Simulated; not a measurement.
# Ir6V2, a composed functional: a self-consistent calculation at fixed positions

Program: an electronic-structure code (development build), plane waves with its own PAW datasets. The cell is a known structure type with other elements put in, at an estimated volume. It was generated, and needn't be a real material.

## Input

Lengths are in Å, energies in eV and positions fractional. Keys for the starting density, mixing and convergence are left out.

```yaml
crystal:
  lattice:
    - [5.419409, 0.0, 0.0]
    - [-2.709705, 4.69335, 0.0]
    - [0.0, 0.0, 4.328822]
  atoms:
    - { symbol: Ir, position: [0.833, 0.666, 0.25] }
    - { symbol: Ir, position: [0.167, 0.833, 0.75] }
    - { symbol: Ir, position: [0.334, 0.167, 0.25] }
    - { symbol: Ir, position: [0.167, 0.334, 0.75] }
    - { symbol: Ir, position: [0.833, 0.167, 0.25] }
    - { symbol: Ir, position: [0.666, 0.833, 0.75] }
    - { symbol: V, position: [0.3333, 0.6667, 0.25] }
    - { symbol: V, position: [0.6666, 0.3333, 0.75] }
kpoints:
  mp_grid: { grid: [4, 4, 4], shift: [0.0, 0.0, 0.0] }
magnetization:
  spin_polarized: false
scf:
  occupations: { method: gaussian, width: 0.2721 }
  lower_state_search: "off"
hamiltonian:
  pseudopotentials: { kind: paw }
  xc: { exchange: r2scan, correlation: pbesol }
basis:
  ecutwfc: 500
```

## Result

- Free energy: -77617.0911 eV per cell, -9702.1364 eV per atom (its zero depends on the PAW datasets)
- Energy extrapolated to zero smearing: -77617.0391 eV per cell
- Valence electrons: 128
- k-points at the start of the run: 21
- Spin: not polarised

Electrons near each atom are the smooth valence density's integral over a sphere (radii in Å: Ir 1.40, V 1.40). The spheres may overlap, only waves up to 11 Å⁻¹ are summed, and the values aren't ionic charges.

| Atom | Electrons |
|---|---|
| Ir 1 | 16.31 |
| Ir 2 | 16.31 |
| Ir 3 | 16.31 |
| Ir 4 | 16.31 |
| Ir 5 | 16.31 |
| Ir 6 | 16.31 |
| V 7 | 12.53 |
| V 8 | 12.53 |

Long-wave Fourier components of the smooth valence density, as its integral over the cell times exp(-iG·r), in electrons:

| h k l | d, Å | Re | Im |
|---|---|---|---|
| 0 1 0 | 4.693 | 2.66 | 0.00 |
| 1 0 0 | 4.693 | 2.65 | 0.00 |
| 1 -1 0 | 4.693 | 2.65 | 0.00 |
| 0 1 1 | 3.182 | -3.30 | 0.00 |
| 0 1 -1 | 3.182 | 3.30 | 0.00 |
| 1 0 1 | 3.182 | 3.31 | 0.00 |
| 1 0 -1 | 3.182 | -3.31 | 0.00 |
| 1 -1 1 | 3.182 | -3.31 | 0.00 |
| 1 -1 -1 | 3.182 | 3.31 | 0.00 |
| 1 1 0 | 2.710 | -2.55 | 0.00 |
| 1 -2 0 | 2.710 | -2.55 | 0.00 |
| 2 -1 0 | 2.710 | -2.55 | 0.01 |
| 0 2 0 | 2.347 | -28.9 | 0.00 |
| 2 0 0 | 2.347 | -28.9 | 0.00 |

This state isn't known to be the ground state.
